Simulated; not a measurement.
# Ba8O8, PBE: a self-consistent calculation at fixed positions

Program: an electronic-structure code (development build), plane waves with its own PAW datasets. The cell is a slab in vacuum. It was generated, and needn't be a real material.

## Input

Lengths are in Å, energies in eV and positions fractional. Keys for the starting density, mixing and convergence are left out.

```yaml
crystal:
  lattice:
    - [3.795865, 0.0, 0.0]
    - [1.987345, 3.240775, 0.0]
    - [0.0, 0.0, 37.900117]
  atoms:
    - { symbol: Ba, position: [0.06861, 0.121004, 0.021956] }
    - { symbol: Ba, position: [0.353751, 0.459085, 0.1055] }
    - { symbol: Ba, position: [0.705564, 0.759916, 0.184997] }
    - { symbol: Ba, position: [0.006284, 0.116018, 0.272477] }
    - { symbol: Ba, position: [0.265368, 0.498739, 0.352584] }
    - { symbol: Ba, position: [0.575777, 0.870515, 0.436961] }
    - { symbol: Ba, position: [0.90403, 0.186691, 0.519325] }
    - { symbol: Ba, position: [0.185236, 0.544143, 0.602984] }
    - { symbol: O, position: [0.725951, 0.785632, 0.063292] }
    - { symbol: O, position: [0.048619, 0.115532, 0.145966] }
    - { symbol: O, position: [0.384078, 0.459067, 0.228066] }
    - { symbol: O, position: [0.64123, 0.84373, 0.309331] }
    - { symbol: O, position: [0.914004, 0.185086, 0.396443] }
    - { symbol: O, position: [0.271036, 0.535516, 0.478453] }
    - { symbol: O, position: [0.555712, 0.886094, 0.55904] }
    - { symbol: O, position: [0.86388, 0.25089, 0.646312] }
kpoints:
  mp_grid: { grid: [6, 6, 1], shift: [0.5, 0.5, 0.0] }
magnetization:
  spin_polarized: false
scf:
  occupations: { method: fermi_dirac }
  lower_state_search: "off"
hamiltonian:
  pseudopotentials: { kind: paw }
  xc: pbe
basis:
  ecutwfc: 420
```

## Result

- Free energy: -52150.2772 eV per cell, -3259.3923 eV per atom (its zero depends on the PAW datasets)
- Energy extrapolated to zero smearing: -52150.1344 eV per cell
- Valence electrons: 128
- k-points at the start of the run: 18
- Spin: not polarised

Electrons near each atom are the smooth valence density's integral over a sphere (radii in Å: Ba 1.40, O 0.95). The spheres may overlap, only waves up to 11 Å⁻¹ are summed, and the values aren't ionic charges.

| Atom | Electrons |
|---|---|
| Ba 1 | 7.45 |
| Ba 2 | 7.50 |
| Ba 3 | 7.50 |
| Ba 4 | 7.51 |
| Ba 5 | 7.47 |
| Ba 6 | 7.49 |
| Ba 7 | 7.51 |
| Ba 8 | 7.43 |
| O 9 | 5.60 |
| O 10 | 5.65 |
| O 11 | 5.60 |
| O 12 | 5.66 |
| O 13 | 5.62 |
| O 14 | 5.63 |
| O 15 | 5.62 |
| O 16 | 5.35 |

Long-wave Fourier components of the smooth valence density, as its integral over the cell times exp(-iG·r), in electrons:

| h k l | d, Å | Re | Im |
|---|---|---|---|
| 0 0 1 | 37.900 | -24.8 | -47.0 |
| 0 0 2 | 18.950 | 14.4 | -21.9 |
| 0 0 3 | 12.633 | -1.07 | -0.70 |
| 0 0 4 | 9.475 | -4.86 | -11.7 |
| 0 0 5 | 7.580 | 3.96 | -7.40 |
| 0 0 6 | 6.317 | 1.05 | 0.99 |
| 0 0 7 | 5.414 | -0.93 | -6.57 |
| 0 0 8 | 4.737 | 1.95 | -7.27 |
| 0 0 9 | 4.211 | -1.00 | 1.12 |
| 0 0 10 | 3.790 | -2.20 | -3.58 |
| 0 0 11 | 3.446 | 0.23 | -5.14 |
| 1 1 0 | 3.315 | 1.58 | -2.48 |
| 1 1 1 | 3.302 | -1.36 | -1.99 |
| 1 1 -1 | 3.302 | -3.73 | -4.27 |

This state isn't known to be the ground state.
